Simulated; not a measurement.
# Ag, PBE: a self-consistent calculation at fixed positions

Program: an electronic-structure code (development build), plane waves with its own PAW datasets. The cell is a known structure type with other elements put in, at an estimated volume. It was generated, and needn't be a real material.

## Input

Lengths are in Å, energies in eV and positions fractional. Keys for the starting density, mixing and convergence are left out.

```yaml
crystal:
  lattice:
    - [-1.704602, 1.704602, 1.704602]
    - [1.704602, -1.704602, 1.704602]
    - [1.704602, 1.704602, -1.704602]
  atoms:
    - { symbol: Ag, position: [0.0, 0.0, 0.0] }
kpoints:
  mp_grid: { grid: [7, 7, 7], shift: [0.0, 0.0, 0.0] }
magnetization:
  spin_polarized: false
scf:
  occupations: { method: fermi_dirac }
  lower_state_search: "off"
hamiltonian:
  pseudopotentials: { kind: paw }
  xc: pbe
basis:
  ecutwfc: 420
```

## Result

- Free energy: -7590.4994 eV per cell, -7590.4994 eV per atom (its zero depends on the PAW datasets)
- Energy extrapolated to zero smearing: -7590.4938 eV per cell
- Valence electrons: 19
- k-points at the start of the run: 20
- Spin: not polarised

Electrons near each atom are the smooth valence density's integral over a sphere (radii in Å: Ag 1.40). The spheres may overlap, only waves up to 11 Å⁻¹ are summed, and the values aren't ionic charges.

| Atom | Electrons |
|---|---|
| Ag 1 | 17.95 |

Long-wave Fourier components of the smooth valence density, as its integral over the cell times exp(-iG·r), in electrons:

| h k l | d, Å | Re | Im |
|---|---|---|---|
| 0 0 1 | 2.411 | 10.4 | 0.00 |
| 0 1 0 | 2.411 | 10.4 | 0.00 |
| 0 1 -1 | 2.411 | 10.4 | 0.00 |
| 1 0 0 | 2.411 | 10.4 | 0.00 |
| 1 0 -1 | 2.411 | 10.4 | 0.00 |
| 1 -1 0 | 2.411 | 10.4 | 0.00 |
| 1 1 -1 | 1.705 | 6.54 | 0.00 |
| 1 -1 1 | 1.705 | 6.54 | 0.00 |
| 1 -1 -1 | 1.705 | 6.54 | 0.00 |
| 0 2 -1 | 1.392 | 4.22 | 0.00 |
| 1 1 0 | 1.392 | 4.22 | 0.00 |
| 1 1 -2 | 1.392 | 4.22 | 0.00 |
| 2 0 -1 | 1.392 | 4.22 | 0.00 |
| 0 1 1 | 1.392 | 4.22 | 0.00 |

This state isn't known to be the ground state.
